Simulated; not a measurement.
# Be3F6, PBE: a self-consistent calculation at fixed positions

Program: an electronic-structure code (development build), plane waves with its own PAW datasets. The cell is a crystal's, with a point defect. It was generated, and needn't be a real material.

## Input

Lengths are in Å, energies in eV and positions fractional. Keys for the starting density, mixing and convergence are left out.

```yaml
crystal:
  lattice:
    - [2.341306, 4.314232, -0.02927]
    - [-2.452131, 4.378217, 0.047356]
    - [-0.084133, 0.011465, 5.479337]
  atoms:
    - { symbol: Be, position: [0.492715, 0.497438, 0.003916] }
    - { symbol: Be, position: [0.505465, 0.994034, 0.33229] }
    - { symbol: F, position: [0.997812, 0.498617, 0.672593] }
    - { symbol: F, position: [0.213988, 0.211175, 0.503442] }
    - { symbol: Be, position: [0.791282, 0.425295, 0.832618] }
    - { symbol: F, position: [0.573139, 0.208201, 0.163827] }
    - { symbol: F, position: [0.791743, 0.790404, 0.507337] }
    - { symbol: F, position: [0.200725, 0.58507, 0.83093] }
    - { symbol: F, position: [0.419075, 0.791941, 0.158889] }
kpoints:
  mp_grid: { grid: [4, 4, 4], shift: [0.0, 0.5, 0.5] }
magnetization:
  spin_polarized: false
scf:
  occupations: { method: methfessel_paxton, width: 0.0283 }
  lower_state_search: "off"
hamiltonian:
  pseudopotentials: { kind: paw }
  xc: pbe
total_charge: 1
basis:
  ecutwfc: 420
```

## Result

- Free energy: -5120.1729 eV per cell, -568.9081 eV per atom (its zero depends on the PAW datasets)
- Energy extrapolated to zero smearing: -5120.1727 eV per cell
- Valence electrons: 47
- k-points at the start of the run: 32
- Spin: not polarised

Electrons near each atom are the smooth valence density's integral over a sphere (radii in Å: Be 1.31, F 0.96). The spheres may overlap, only waves up to 11 Å⁻¹ are summed, and the values aren't ionic charges.

| Atom | Electrons |
|---|---|
| Be 1 | 4.78 |
| Be 2 | 5.15 |
| F 3 | 6.85 |
| F 4 | 6.72 |
| Be 5 | 2.48 |
| F 6 | 6.77 |
| F 7 | 6.75 |
| F 8 | 6.72 |
| F 9 | 6.74 |

Long-wave Fourier components of the smooth valence density, as its integral over the cell times exp(-iG·r), in electrons:

| h k l | d, Å | Re | Im |
|---|---|---|---|
| 0 0 1 | 5.477 | -4.77 | 0.48 |
| 1 1 0 | 4.345 | -12.5 | 5.51 |
| 0 1 0 | 4.242 | -5.72 | 2.79 |
| 1 0 0 | 4.150 | -1.84 | -5.40 |
| 1 1 1 | 3.410 | 11.5 | -3.42 |
| 0 1 1 | 3.403 | -4.91 | -11.1 |
| 1 1 -1 | 3.398 | 19.9 | 7.91 |
| 1 0 -1 | 3.349 | -14.2 | -18.0 |
| 0 1 -1 | 3.307 | 0.27 | 13.9 |
| 1 0 1 | 3.268 | -6.18 | 12.9 |
| 0 0 2 | 2.739 | 0.33 | -9.01 |
| 1 2 0 | 2.508 | 3.84 | -2.64 |
| 2 1 0 | 2.451 | -12.3 | 0.17 |
| 1 -1 0 | 2.395 | -5.01 | 2.52 |

This state isn't known to be the ground state.
